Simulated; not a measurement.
# Sr4Fe2F2O6, a composed functional: a self-consistent calculation at fixed positions

Program: an electronic-structure code (development build), plane waves with its own PAW datasets. The cell is a slab in vacuum. It was generated, and needn't be a real material.

## Input

Lengths are in Å, energies in eV and positions fractional. Keys for the starting density, mixing and convergence are left out.

```yaml
crystal:
  lattice:
    - [3.809171, 0.0, 0.0]
    - [-0.014434, 3.807279, 0.0]
    - [0.0, 0.0, 20.850112]
  atoms:
    - { symbol: Sr, position: [0.264573, 0.238643, 0.285689] }
    - { symbol: Sr, position: [0.738903, 0.726422, 0.130292] }
    - { symbol: Sr, position: [0.219225, 0.227405, 0.455568] }
    - { symbol: Sr, position: [0.70263, 0.746385, 0.58763] }
    - { symbol: Fe, position: [0.717565, 0.76215, 0.374303] }
    - { symbol: Fe, position: [0.237191, 0.230632, 0.037901] }
    - { symbol: F, position: [0.723826, 0.724791, 0.247877] }
    - { symbol: F, position: [0.257939, 0.268494, 0.161879] }
    - { symbol: O, position: [0.228865, 0.731728, 0.363445] }
    - { symbol: O, position: [0.740734, 0.256569, 0.357625] }
    - { symbol: O, position: [0.743668, 0.264413, 0.058266] }
    - { symbol: O, position: [0.255256, 0.763583, 0.052542] }
    - { symbol: O, position: [0.743426, 0.74604, 0.472453] }
    - { symbol: O, position: [0.215082, 0.230168, 0.567821] }
kpoints:
  mp_grid: { grid: [5, 5, 1], shift: [0.5, 0.5, 0.0] }
magnetization:
  spin_polarized: false
scf:
  occupations: { method: fermi_dirac }
  lower_state_search: "off"
hamiltonian:
  pseudopotentials: { kind: paw }
  xc: { exchange: { slater: 0.11, pbe: 0.89 }, correlation: lda }
basis:
  ecutwfc: 420
```

## Result

- Free energy: -28363.7805 eV per cell, -2025.9843 eV per atom (its zero depends on the PAW datasets)
- Energy extrapolated to zero smearing: -28363.5710 eV per cell
- Valence electrons: 122
- k-points at the start of the run: 13
- Spin: not polarised

Electrons near each atom are the smooth valence density's integral over a sphere (radii in Å: Sr 1.40, Fe 1.40, F 0.96, O 0.95). The spheres may overlap, only waves up to 11 Å⁻¹ are summed, and the values aren't ionic charges.

| Atom | Electrons |
|---|---|
| Sr 1 | 8.15 |
| Sr 2 | 8.16 |
| Sr 3 | 8.15 |
| Sr 4 | 8.04 |
| Fe 5 | 16.39 |
| Fe 6 | 16.04 |
| F 7 | 6.71 |
| F 8 | 6.71 |
| O 9 | 5.74 |
| O 10 | 5.74 |
| O 11 | 5.67 |
| O 12 | 5.66 |
| O 13 | 5.62 |
| O 14 | 5.59 |

Long-wave Fourier components of the smooth valence density, as its integral over the cell times exp(-iG·r), in electrons:

| h k l | d, Å | Re | Im |
|---|---|---|---|
| 0 0 1 | 20.850 | -13.0 | -54.0 |
| 0 0 2 | 10.425 | 23.3 | -4.86 |
| 0 0 3 | 6.950 | 17.6 | -23.3 |
| 0 0 4 | 5.213 | -12.0 | -27.1 |
| 0 0 5 | 4.170 | 13.1 | -4.30 |
| 1 0 0 | 3.809 | -3.45 | -0.43 |
| 0 1 0 | 3.807 | 0.80 | -0.19 |
| 1 0 1 | 3.747 | 5.45 | -15.2 |
| 1 0 -1 | 3.747 | -2.71 | -20.9 |
| 0 1 1 | 3.745 | 2.51 | -17.1 |
| 0 1 -1 | 3.745 | -4.37 | -19.8 |
| 1 0 2 | 3.578 | -9.44 | -11.6 |
| 1 0 -2 | 3.578 | 15.3 | -10.1 |
| 0 1 2 | 3.576 | -9.68 | -8.43 |

This state isn't known to be the ground state.
